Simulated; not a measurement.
# Cr6Os3IO3, a composed functional: a self-consistent calculation at fixed positions

Program: an electronic-structure code (development build), plane waves with its own PAW datasets. The cell is a stack of two films. It was generated, and needn't be a real material.

## Input

Lengths are in Å, energies in eV and positions fractional. Keys for the starting density, mixing and convergence are left out.

```yaml
crystal:
  lattice:
    - [4.3487, -0.003733, 0.026523]
    - [0.003733, -4.400455, 0.03247]
    - [0.05787, -0.070845, 9.315427]
  atoms:
    - { symbol: Cr, position: [0.736948, 0.956303, 0.073938], spin: 3.0 }
    - { symbol: Cr, position: [0.973979, 0.434704, 0.491082], spin: -3.0 }
    - { symbol: Cr, position: [0.244575, 0.981808, 0.073371], spin: 3.0 }
    - { symbol: Cr, position: [0.007559, 0.449047, 0.212027], spin: -3.0 }
    - { symbol: Cr, position: [0.472086, 0.205944, 0.327398], spin: 3.0 }
    - { symbol: Cr, position: [0.471411, 0.703925, 0.343441], spin: -3.0 }
    - { symbol: Os, position: [0.503209, 0.461708, 0.07082], spin: 2.0 }
    - { symbol: Os, position: [0.967655, 0.962553, 0.36884], spin: -2.0 }
    - { symbol: Os, position: [0.131241, 0.268627, 0.705919], spin: 2.0 }
    - { symbol: I, position: [0.691279, 0.763376, 0.865298], spin: 0.0 }
    - { symbol: O, position: [0.674117, 0.793006, 0.69791], spin: 0.0 }
    - { symbol: O, position: [0.706742, 0.277179, 0.874125], spin: 0.0 }
    - { symbol: O, position: [0.168485, 0.777569, 0.881208], spin: 0.0 }
kpoints:
  mp_grid: { grid: [4, 4, 2], shift: [0.5, 0.0, 0.5] }
magnetization:
  spin_polarized: true
scf:
  occupations: { method: cold, width: 0.0347 }
hamiltonian:
  pseudopotentials: { kind: paw }
  xc:
    exchange: { pbe: { weight: 1.0, kappa: 1.296, mu: 0.1266 } }
    correlation: { pbe: { weight: 1.0, beta: 0.0705 } }
basis:
  ecutwfc: 420
```

## Result

- Free energy: -62890.6384 eV per cell, -4837.7414 eV per atom (its zero depends on the PAW datasets)
- Energy extrapolated to zero smearing: -62890.6384 eV per cell
- Valence electrons: 167
- k-points at the start of the run: 16
- Spin: collinear
- Total spin moment of the cell: about 0.7 μB

Electrons near each atom are the smooth valence density's integral over a sphere (radii in Å: Cr 1.40, Os 1.40, I 1.40, O 0.95). The spheres may overlap, only waves up to 11 Å⁻¹ are summed, and the values aren't ionic charges. The spin moments are the program's own, from other spheres that don't overlap.

| Atom | Electrons | Spin moment, μB |
|---|---|---|
| Cr 1 | 14.75 | -0.28 |
| Cr 2 | 13.79 | -0.86 |
| Cr 3 | 14.24 | 0.76 |
| Cr 4 | 13.80 | -1.20 |
| Cr 5 | 14.17 | 0.26 |
| Cr 6 | 14.03 | 0.15 |
| Os 7 | 15.43 | 0.05 |
| Os 8 | 15.16 | 0.05 |
| Os 9 | 14.47 | 1.13 |
| I 10 | 16.94 | 0.00 |
| O 11 | 6.00 | 0.02 |
| O 12 | 5.62 | 0.04 |
| O 13 | 5.63 | 0.02 |

Long-wave Fourier components of the smooth valence density, as its integral over the cell times exp(-iG·r), in electrons:

| h k l | d, Å | Re | Im |
|---|---|---|---|
| 0 0 1 | 9.314 | 16.2 | -26.2 |
| 0 0 2 | 4.657 | -4.88 | 14.0 |
| 0 1 0 | 4.400 | 2.01 | 1.93 |
| 1 0 0 | 4.348 | 1.69 | 8.06 |
| 0 1 1 | 4.002 | 6.04 | 10.4 |
| 1 0 1 | 3.959 | -25.9 | 14.2 |
| 0 1 -1 | 3.956 | 14.3 | 13.5 |
| 1 0 -1 | 3.922 | -11.8 | 0.34 |
| 0 1 2 | 3.223 | -11.8 | 9.98 |
| 1 0 2 | 3.198 | -10.8 | -2.98 |
| 0 1 -2 | 3.175 | 19.2 | 0.07 |
| 1 0 -2 | 3.159 | 10.1 | 12.5 |
| 0 0 3 | 3.105 | 12.9 | -25.3 |
| 1 1 0 | 3.095 | -14.7 | -9.50 |

This state isn't known to be the ground state.
